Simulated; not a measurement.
# Y4Si4Ag3Au, r2SCAN: a self-consistent calculation at fixed positions

Program: an electronic-structure code (development build), plane waves with its own PAW datasets. The cell is a crystal's, with a point defect. It was generated, and needn't be a real material.

## Input

Lengths are in Å, energies in eV and positions fractional. Keys for the starting density, mixing and convergence are left out.

```yaml
crystal:
  lattice:
    - [7.067424, -0.001618, -0.017546]
    - [-0.000964, 4.174489, 0.011004]
    - [-0.019105, 0.020122, 7.698079]
  atoms:
    - { symbol: "Y", position: [0.019971, 0.230313, 0.691099] }
    - { symbol: "Y", position: [0.477687, 0.754253, 0.189261] }
    - { symbol: "Y", position: [0.500964, 0.218346, 0.801078] }
    - { symbol: "Y", position: [0.992962, 0.7453, 0.296188] }
    - { symbol: Si, position: [0.246049, 0.240611, 0.378346] }
    - { symbol: Si, position: [0.254859, 0.744451, 0.894166] }
    - { symbol: Si, position: [0.756634, 0.268291, 0.120133] }
    - { symbol: Si, position: [0.737733, 0.760952, 0.600021] }
    - { symbol: Ag, position: [0.138408, 0.250708, 0.053044] }
    - { symbol: Au, position: [0.345273, 0.719192, 0.563758] }
    - { symbol: Ag, position: [0.630984, 0.249177, 0.436813] }
    - { symbol: Ag, position: [0.849207, 0.744216, 0.942605] }
kpoints:
  mp_grid: { grid: [3, 4, 3], shift: [0.5, 0.5, 0.0] }
magnetization:
  spin_polarized: false
scf:
  occupations: { method: fermi_dirac }
  lower_state_search: "off"
hamiltonian:
  pseudopotentials: { kind: paw }
  xc: r2scan
basis:
  ecutwfc: 500
```

## Result

- Free energy: -53977.9588 eV per cell, -4498.1632 eV per atom (its zero depends on the PAW datasets)
- Energy extrapolated to zero smearing: -53977.9279 eV per cell
- Valence electrons: 136
- k-points at the start of the run: 18
- Spin: not polarised

Electrons near each atom are the smooth valence density's integral over a sphere (radii in Å: Y 1.40, Si 1.40, Ag 1.40, Au 1.40). The spheres may overlap, only waves up to 11 Å⁻¹ are summed, and the values aren't ionic charges.

| Atom | Electrons |
|---|---|
| Y 1 | 8.90 |
| Y 2 | 8.96 |
| Y 3 | 8.95 |
| Y 4 | 8.98 |
| Si 5 | 3.55 |
| Si 6 | 3.59 |
| Si 7 | 3.50 |
| Si 8 | 3.45 |
| Ag 9 | 18.38 |
| Au 10 | 18.06 |
| Ag 11 | 18.34 |
| Ag 12 | 18.29 |

Long-wave Fourier components of the smooth valence density, as its integral over the cell times exp(-iG·r), in electrons:

| h k l | d, Å | Re | Im |
|---|---|---|---|
| 0 0 1 | 7.698 | 1.18 | -0.20 |
| 1 0 0 | 7.067 | -0.27 | -2.58 |
| 1 0 -1 | 5.219 | 25.4 | 1.32 |
| 1 0 1 | 5.193 | 27.9 | 1.05 |
| 0 1 0 | 4.174 | -1.10 | -0.60 |
| 0 0 2 | 3.849 | 23.0 | -0.42 |
| 0 1 1 | 3.678 | 0.61 | 2.48 |
| 0 1 -1 | 3.662 | 2.70 | 0.72 |
| 1 -1 0 | 3.595 | 1.39 | 0.53 |
| 1 1 0 | 3.594 | -0.93 | 2.62 |
| 2 0 0 | 3.534 | 5.16 | -1.55 |
| 1 0 -2 | 3.387 | 24.8 | 2.50 |
| 1 0 2 | 3.373 | -22.7 | -0.96 |
| 1 -1 -1 | 3.266 | 33.0 | -1.27 |

This state isn't known to be the ground state.
